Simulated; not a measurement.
# HGeSrGa, r2SCAN: a self-consistent calculation at fixed positions

Program: an electronic-structure code (development build), plane waves with its own PAW datasets. The cell is strained, with displaced atoms. It was generated, and needn't be a real material.

## Input

Lengths are in Å, energies in eV and positions fractional. Keys for the starting density, mixing and convergence are left out.

```yaml
crystal:
  lattice:
    - [2.061304, 3.735033, 0.101495]
    - [-2.105424, 3.760506, 0.075169]
    - [0.031099, 0.120487, 5.000239]
  atoms:
    - { symbol: H, position: [0.668505, 0.667188, 0.906813] }
    - { symbol: Ge, position: [0.331621, 0.331874, 0.432119] }
    - { symbol: Sr, position: [0.990806, 0.003445, 0.005331] }
    - { symbol: Ga, position: [0.670119, 0.667177, 0.558342] }
kpoints:
  mp_grid: { grid: [5, 5, 4], shift: [0.0, 0.0, 0.0] }
magnetization:
  spin_polarized: false
scf:
  occupations: { method: gaussian, width: 0.0917 }
  lower_state_search: "off"
hamiltonian:
  pseudopotentials: { kind: paw }
  xc: r2scan
basis:
  ecutwfc: 500
```

## Result

- Free energy: -11666.4757 eV per cell, -2916.6189 eV per atom (its zero depends on the PAW datasets)
- Energy extrapolated to zero smearing: -11666.4757 eV per cell
- Valence electrons: 38
- k-points at the start of the run: 51
- Spin: not polarised

Electrons near each atom are the smooth valence density's integral over a sphere (radii in Å: H 0.66, Ge 1.40, Sr 1.40, Ga 1.40). The spheres may overlap, only waves up to 11 Å⁻¹ are summed, and the values aren't ionic charges.

| Atom | Electrons |
|---|---|
| H 1 | 0.69 |
| Ge 2 | 13.10 |
| Sr 3 | 8.05 |
| Ga 4 | 12.22 |

Long-wave Fourier components of the smooth valence density, as the integral over the cell of the density times exp(-iG·r), in electrons:

| h k l | d, Å | Re | Im |
|---|---|---|---|
| 0 0 1 | 4.996 | -13.5 | -0.76 |
| 1 1 0 | 3.744 | -5.61 | 0.25 |
| 0 1 0 | 3.660 | -5.10 | -0.17 |
| 1 0 0 | 3.622 | -4.94 | 0.37 |
| 1 1 1 | 3.067 | 20.2 | -0.67 |
| 1 0 1 | 2.981 | 5.95 | 1.13 |
| 0 1 1 | 2.970 | 6.09 | 0.78 |
| 0 1 -1 | 2.936 | 19.3 | 0.71 |
| 1 1 -1 | 2.930 | 6.50 | -0.69 |
| 1 0 -1 | 2.885 | 18.9 | 0.92 |
| 0 0 2 | 2.498 | 15.5 | 1.34 |
| 1 2 0 | 2.153 | 18.3 | 0.04 |
| 2 1 0 | 2.130 | 18.0 | 0.13 |
| 1 1 2 | 2.125 | -11.4 | -1.33 |

This state isn't known to be the ground state.
